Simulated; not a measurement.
# Ga2F6, PBE: a self-consistent calculation at fixed positions

Program: an electronic-structure code (development build), plane waves with its own PAW datasets. The cell is a known structure type with other elements put in, at an estimated volume. It was generated, and needn't be a real material.

## Input

Lengths are in Å, energies in eV and positions fractional. Keys for the starting density, mixing and convergence are left out.

```yaml
crystal:
  lattice:
    - [5.21452, 0.0, 0.0]
    - [-2.60726, 4.515909, 0.0]
    - [-2.60726, 1.505303, 4.619076]
  atoms:
    - { symbol: Ga, position: [0.0, 0.0, 0.0] }
    - { symbol: Ga, position: [0.5, 0.5, 0.5] }
    - { symbol: F, position: [0.8584, 0.75, 0.75] }
    - { symbol: F, position: [0.25, 0.3584, 0.75] }
    - { symbol: F, position: [0.6416, 0.1416, 0.75] }
    - { symbol: F, position: [0.1416, 0.25, 0.25] }
    - { symbol: F, position: [0.75, 0.6416, 0.25] }
    - { symbol: F, position: [0.3584, 0.8584, 0.25] }
kpoints:
  mp_grid: { grid: [4, 4, 4], shift: [0.0, 0.0, 0.0] }
magnetization:
  spin_polarized: false
scf:
  occupations: { method: fermi_dirac }
  lower_state_search: "off"
hamiltonian:
  pseudopotentials: { kind: paw }
  xc: pbe
basis:
  ecutwfc: 420
```

## Result

- Free energy: -12420.0067 eV per cell, -1552.5008 eV per atom (its zero depends on the PAW datasets)
- Energy extrapolated to zero smearing: -12420.0067 eV per cell
- Valence electrons: 68
- k-points at the start of the run: 13
- Spin: not polarised

Electrons near each atom are the smooth valence density's integral over a sphere (radii in Å: Ga 1.40, F 0.96). The spheres may overlap, only waves up to 11 Å⁻¹ are summed, and the values aren't ionic charges.

| Atom | Electrons |
|---|---|
| Ga 1 | 12.40 |
| Ga 2 | 12.40 |
| F 3 | 6.71 |
| F 4 | 6.71 |
| F 5 | 6.71 |
| F 6 | 6.71 |
| F 7 | 6.71 |
| F 8 | 6.71 |

Long-wave Fourier components of the smooth valence density, as its integral over the cell times exp(-iG·r), in electrons:

| h k l | d, Å | Re | Im |
|---|---|---|---|
| 0 1 1 | 3.783 | 26.2 | 0.00 |
| 1 0 -1 | 3.783 | 26.2 | 0.00 |
| 1 -1 0 | 3.783 | 26.2 | 0.00 |
| 0 1 -1 | 2.749 | 11.2 | 0.00 |
| 1 0 1 | 2.749 | 11.2 | 0.00 |
| 1 -1 -2 | 2.749 | 11.2 | 0.00 |
| 1 1 0 | 2.607 | 3.04 | 0.00 |
| 1 -2 -1 | 2.607 | 3.04 | 0.00 |
| 2 -1 -1 | 2.607 | 3.04 | 0.00 |
| 0 0 2 | 2.309 | -12.0 | 0.00 |
| 1 1 1 | 2.271 | -20.2 | 0.00 |
| 1 1 -1 | 2.271 | 20.2 | 0.00 |
| 1 -2 0 | 2.271 | -20.2 | 0.00 |
| 1 -2 -2 | 2.271 | 20.2 | 0.00 |

This state isn't known to be the ground state.
